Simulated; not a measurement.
# Ce2Zn2Cs2Se6, r2SCAN: a self-consistent calculation at fixed positions

Program: an electronic-structure code (development build), plane waves with its own PAW datasets. The cell is a known structure type with other elements put in, then strained and with its atoms displaced. It was generated, and needn't be a real material.

## Input

Lengths are in Å, energies in eV and positions fractional. Keys for the starting density, mixing and convergence are left out.

```yaml
crystal:
  lattice:
    - [4.353982, -0.009555, -0.002918]
    - [2.194146, -7.79747, -0.020441]
    - [0.007596, -0.027523, -11.345153]
  atoms:
    - { symbol: Ce, position: [0.972836, 0.992889, 0.020105] }
    - { symbol: Ce, position: [0.001116, 0.026674, 0.515891] }
    - { symbol: Zn, position: [0.349079, 0.110145, 0.739394] }
    - { symbol: Zn, position: [0.491719, 0.950186, 0.243134] }
    - { symbol: Cs, position: [0.758741, 0.505235, 0.744195] }
    - { symbol: Cs, position: [0.275564, 0.451405, 0.233531] }
    - { symbol: Se, position: [0.053332, 0.874726, 0.727845] }
    - { symbol: Se, position: [0.881742, 0.14753, 0.275485] }
    - { symbol: Se, position: [0.375152, 0.253376, 0.947006] }
    - { symbol: Se, position: [0.649036, 0.725952, 0.436795] }
    - { symbol: Se, position: [0.620627, 0.758371, 0.015731] }
    - { symbol: Se, position: [0.374667, 0.249244, 0.540892] }
kpoints:
  mp_grid: { grid: [4, 3, 2], shift: [0.5, 0.5, 0.0] }
magnetization:
  spin_polarized: false
scf:
  occupations: { method: fermi_dirac, width: 0.0141 }
  lower_state_search: standard
hamiltonian:
  pseudopotentials: { kind: paw }
  xc: r2scan
basis:
  ecutwfc: 500
```

## Result

- Free energy: -64086.9190 eV per cell, -5340.5766 eV per atom (its zero depends on the PAW datasets)
- Energy extrapolated to zero smearing: -64086.9109 eV per cell
- Valence electrons: 162
- k-points at the start of the run: 12
- Spin: not polarised

Electrons near each atom are the smooth valence density's integral over a sphere (radii in Å: Ce 1.40, Zn 1.40, Cs 1.40, Se 1.40). The spheres may overlap, only waves up to 11 Å⁻¹ are summed, and the values aren't ionic charges.

| Atom | Electrons |
|---|---|
| Ce 1 | 9.23 |
| Ce 2 | 9.32 |
| Zn 3 | 11.07 |
| Zn 4 | 10.96 |
| Cs 5 | 6.70 |
| Cs 6 | 6.69 |
| Se 7 | 15.08 |
| Se 8 | 15.10 |
| Se 9 | 15.01 |
| Se 10 | 14.89 |
| Se 11 | 15.06 |
| Se 12 | 15.15 |

Long-wave Fourier components of the smooth valence density, as its integral over the cell times exp(-iG·r), in electrons:

| h k l | d, Å | Re | Im |
|---|---|---|---|
| 0 0 1 | 11.345 | -3.63 | 1.22 |
| 0 1 0 | 7.793 | 42.7 | -8.32 |
| 0 1 1 | 6.438 | 1.14 | 3.88 |
| 0 1 -1 | 6.409 | -2.83 | 4.49 |
| 0 0 2 | 5.673 | 4.10 | 1.82 |
| 0 1 2 | 4.597 | -10.1 | -0.64 |
| 0 1 -2 | 4.576 | -9.64 | 10.8 |
| 1 1 0 | 4.198 | -18.5 | -2.08 |
| 1 0 0 | 4.189 | -15.9 | -1.66 |
| 1 1 1 | 3.941 | -13.0 | 0.47 |
| 1 1 -1 | 3.934 | 5.01 | 4.36 |
| 1 0 -1 | 3.929 | -26.5 | -6.30 |
| 1 0 1 | 3.929 | 15.4 | 5.73 |
| 0 2 0 | 3.896 | -23.2 | -4.55 |

This state isn't known to be the ground state.
